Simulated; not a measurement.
# Tl3Y3Mg3, r2SCAN: a self-consistent calculation at fixed positions

Program: an electronic-structure code (development build), plane waves with its own PAW datasets. The cell is strained, with displaced atoms. It was generated, and needn't be a real material.

## Input

Lengths are in Å, energies in eV and positions fractional. Keys for the starting density, mixing and convergence are left out.

```yaml
crystal:
  lattice:
    - [3.654492, 6.643091, 0.169275]
    - [-3.937778, 6.806646, 0.155079]
    - [0.008698, 0.114743, 4.598673]
  atoms:
    - { symbol: Tl, position: [0.347697, 0.371842, 0.603772] }
    - { symbol: Tl, position: [0.721496, 0.669658, 0.504536] }
    - { symbol: "Y", position: [0.51936, 0.419834, 0.0604] }
    - { symbol: "Y", position: [0.470172, 0.981876, 0.987271] }
    - { symbol: "Y", position: [0.031239, 0.531011, 0.030995] }
    - { symbol: Tl, position: [0.0407, 0.956065, 0.075166] }
    - { symbol: Mg, position: [0.213436, 0.779602, 0.497907] }
    - { symbol: Mg, position: [0.772932, 0.006487, 0.530136] }
    - { symbol: Mg, position: [0.028792, 0.228603, 0.549142] }
kpoints:
  mp_grid: { grid: [3, 3, 4], shift: [0.5, 0.5, 0.5] }
magnetization:
  spin_polarized: false
scf:
  occupations: { method: fermi_dirac }
  lower_state_search: "off"
hamiltonian:
  pseudopotentials: { kind: paw }
  xc: r2scan
basis:
  ecutwfc: 500
```

## Result

- Free energy: -51735.0209 eV per cell, -5748.3357 eV per atom (its zero depends on the PAW datasets)
- Energy extrapolated to zero smearing: -51734.9831 eV per cell
- Valence electrons: 102
- k-points at the start of the run: 18
- Spin: not polarised

Electrons near each atom are the smooth valence density's integral over a sphere (radii in Å: Tl 1.40, Y 1.40, Mg 1.40). The spheres may overlap, only waves up to 11 Å⁻¹ are summed, and the values aren't ionic charges.

| Atom | Electrons |
|---|---|
| Tl 1 | 11.72 |
| Tl 2 | 11.50 |
| Y 3 | 8.88 |
| Y 4 | 8.74 |
| Y 5 | 8.87 |
| Tl 6 | 11.55 |
| Mg 7 | 9.16 |
| Mg 8 | 8.99 |
| Mg 9 | 8.84 |

Long-wave Fourier components of the smooth valence density, as the integral over the cell of the density times exp(-iG·r), in electrons:

| h k l | d, Å | Re | Im |
|---|---|---|---|
| 0 1 0 | 6.730 | 1.60 | 2.82 |
| 1 1 0 | 6.714 | 1.96 | 8.63 |
| 1 0 0 | 6.488 | 5.64 | -4.78 |
| 0 0 1 | 4.595 | -11.2 | 2.09 |
| 1 2 0 | 3.929 | 14.6 | -2.41 |
| 1 1 1 | 3.882 | -2.16 | -5.49 |
| 0 1 1 | 3.830 | 7.29 | -3.37 |
| 1 0 1 | 3.801 | -1.31 | -8.99 |
| 1 -1 0 | 3.793 | 12.7 | 1.86 |
| 2 1 0 | 3.785 | 9.89 | -18.8 |
| 0 1 -1 | 3.760 | -5.14 | 0.39 |
| 1 1 -1 | 3.708 | 2.56 | 7.75 |
| 1 0 -1 | 3.700 | -5.40 | -1.49 |
| 0 2 0 | 3.365 | 9.76 | 9.52 |

This state isn't known to be the ground state.
